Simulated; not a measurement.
# Sb4O4H4Bi4, BLYP: a self-consistent calculation at fixed positions

Program: an electronic-structure code (development build), plane waves with its own PAW datasets. The cell is a known structure type with other elements put in, then strained and with its atoms displaced. It was generated, and needn't be a real material.

## Input

Lengths are in Å, energies in eV and positions fractional. Keys for the starting density, mixing and convergence are left out.

```yaml
crystal:
  lattice:
    - [7.141072, -0.006639, -0.038487]
    - [-0.003573, 4.050994, 0.03146]
    - [-0.051512, 0.078243, 9.832914]
  atoms:
    - { symbol: Sb, position: [0.814417, 0.247675, 0.580227] }
    - { symbol: Sb, position: [0.678287, 0.747561, 0.081314] }
    - { symbol: Sb, position: [0.319173, 0.247607, 0.919996] }
    - { symbol: Sb, position: [0.181604, 0.753436, 0.415592] }
    - { symbol: O, position: [0.881033, 0.750366, 0.472086] }
    - { symbol: O, position: [0.61997, 0.253221, 0.972291] }
    - { symbol: O, position: [0.377207, 0.754117, 0.027766] }
    - { symbol: O, position: [0.122825, 0.243981, 0.526207] }
    - { symbol: H, position: [0.762248, 0.749007, 0.40966] }
    - { symbol: H, position: [0.736968, 0.25323, 0.909807] }
    - { symbol: H, position: [0.260243, 0.754226, 0.088158] }
    - { symbol: H, position: [0.238844, 0.253938, 0.588967] }
    - { symbol: Bi, position: [0.545757, 0.249359, 0.322719] }
    - { symbol: Bi, position: [0.954121, 0.756932, 0.822614] }
    - { symbol: Bi, position: [0.048788, 0.257822, 0.178159] }
    - { symbol: Bi, position: [0.456722, 0.75101, 0.676269] }
kpoints:
  mp_grid: { grid: [3, 5, 2], shift: [0.5, 0.0, 0.5] }
magnetization:
  spin_polarized: false
scf:
  occupations: { method: fermi_dirac, width: 0.0281 }
  lower_state_search: "off"
hamiltonian:
  pseudopotentials: { kind: paw }
  xc: blyp
basis:
  ecutwfc: 420
```

## Result

- Free energy: -78039.0645 eV per cell, -4877.4415 eV per atom (its zero depends on the PAW datasets)
- Energy extrapolated to zero smearing: -78039.0531 eV per cell
- Valence electrons: 148
- k-points at the start of the run: 15
- Spin: not polarised

Electrons near each atom are the smooth valence density's integral over a sphere (radii in Å: Sb 1.40, O 0.95, H 0.66, Bi 1.40). The spheres may overlap, only waves up to 11 Å⁻¹ are summed, and the values aren't ionic charges.

| Atom | Electrons |
|---|---|
| Sb 1 | 12.97 |
| Sb 2 | 12.98 |
| Sb 3 | 12.99 |
| Sb 4 | 12.98 |
| O 5 | 5.81 |
| O 6 | 5.81 |
| O 7 | 5.83 |
| O 8 | 5.81 |
| H 9 | 0.89 |
| H 10 | 0.89 |
| H 11 | 0.91 |
| H 12 | 0.92 |
| Bi 13 | 12.86 |
| Bi 14 | 12.84 |
| Bi 15 | 12.86 |
| Bi 16 | 12.85 |

Long-wave Fourier components of the smooth valence density, as its integral over the cell times exp(-iG·r), in electrons:

| h k l | d, Å | Re | Im |
|---|---|---|---|
| 0 0 1 | 9.832 | -0.03 | -0.55 |
| 1 0 0 | 7.141 | -0.71 | -0.16 |
| 1 0 -1 | 5.807 | -12.5 | -0.29 |
| 1 0 1 | 5.749 | -14.1 | -0.67 |
| 0 0 2 | 4.916 | 17.9 | 0.31 |
| 1 0 -2 | 4.069 | -17.7 | -0.65 |
| 0 1 0 | 4.051 | 0.65 | -0.01 |
| 1 0 2 | 4.029 | 16.6 | 0.92 |
| 0 1 1 | 3.766 | -10.3 | 1.01 |
| 0 1 -1 | 3.725 | 9.11 | -0.80 |
| 2 0 0 | 3.570 | 3.46 | -1.10 |
| 1 -1 0 | 3.526 | 0.23 | -0.61 |
| 1 1 0 | 3.521 | 0.05 | -0.13 |
| 2 0 -1 | 3.367 | 28.6 | -0.11 |

This state isn't known to be the ground state.
